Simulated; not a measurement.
# SnMn3N, a composed functional: a self-consistent calculation at fixed positions

Program: an electronic-structure code (development build), plane waves with its own PAW datasets. The cell is a slab in vacuum. It was generated, and needn't be a real material.

## Input

Lengths are in Å, energies in eV and positions fractional. Keys for the starting density, mixing and convergence are left out.

```yaml
crystal:
  lattice:
    - [4.006202, 0.0, 0.0]
    - [-0.023136, -4.024037, 0.0]
    - [0.0, 0.0, 19.04900437]
  atoms:
    - { symbol: Sn, position: [0.991424, 0.922608, 0.55336375] }
    - { symbol: Mn, position: [0.469359, 0.990804, 0.44621755], spin: 4.5 }
    - { symbol: Mn, position: [0.053292, 0.521252, 0.45200784], spin: 4.5 }
    - { symbol: Mn, position: [0.476765, 0.460646, 0.55378245], spin: 4.5 }
    - { symbol: "N", position: [0.492045, 0.514205, 0.4540599] }
kpoints:
  mp_grid: { grid: [5, 5, 1], shift: [0.5, 0.5, 0.0] }
magnetization:
  spin_polarized: true
scf:
  occupations: { method: fermi_dirac }
hamiltonian:
  pseudopotentials: { kind: paw }
  xc:
    exchange: { pbe: { weight: 1.0, kappa: 1.266, mu: 0.1998 } }
    correlation: pbesol
efield:
  axis: 3
  dipole_correction: true
  amplitude: 0.013
basis:
  ecutwfc: 420
```

## Result

- Free energy: -18102.9127 eV per cell, -3620.5825 eV per atom (its zero depends on the PAW datasets)
- Energy extrapolated to zero smearing: -18102.8430 eV per cell
- Valence electrons: 64
- k-points at the start of the run: 13
- Spin: collinear
- Total spin moment of the cell: about 2.8 μB

Electrons near each atom are the smooth valence density's integral over a sphere (radii in Å: Sn 1.40, Mn 1.40, N 1.02). The spheres may overlap, only waves up to 11 Å⁻¹ are summed, and the values aren't ionic charges. The spin moments are the program's own, from other spheres that don't overlap.

| Atom | Electrons | Spin moment, μB |
|---|---|---|
| Sn 1 | 12.41 | -0.06 |
| Mn 2 | 14.55 | -2.91 |
| Mn 3 | 14.98 | 2.27 |
| Mn 4 | 14.49 | 2.81 |
| N 5 | 5.10 | -0.02 |

Long-wave Fourier components of the smooth valence density, as its integral over the cell times exp(-iG·r), in electrons:

| h k l | d, Å | Re | Im |
|---|---|---|---|
| 0 0 1 | 19.049 | -59.9 | -1.28 |
| 0 0 2 | 9.524 | 48.5 | 2.62 |
| 0 0 3 | 6.350 | -32.3 | -3.96 |
| 0 0 4 | 4.762 | 14.4 | 5.12 |
| 0 1 0 | 4.024 | -6.62 | 4.50 |
| 1 0 0 | 4.006 | -6.12 | -7.71 |
| 0 1 1 | 3.937 | 6.65 | -4.36 |
| 0 1 -1 | 3.937 | 6.19 | -4.05 |
| 1 0 1 | 3.920 | 4.12 | 8.33 |
| 1 0 -1 | 3.920 | 7.29 | 6.21 |
| 0 0 5 | 3.810 | 2.39 | -5.91 |
| 0 1 2 | 3.707 | -6.29 | 3.70 |
| 0 1 -2 | 3.707 | -5.36 | 3.14 |
| 1 0 2 | 3.693 | -1.56 | -7.83 |

This state isn't known to be the ground state.
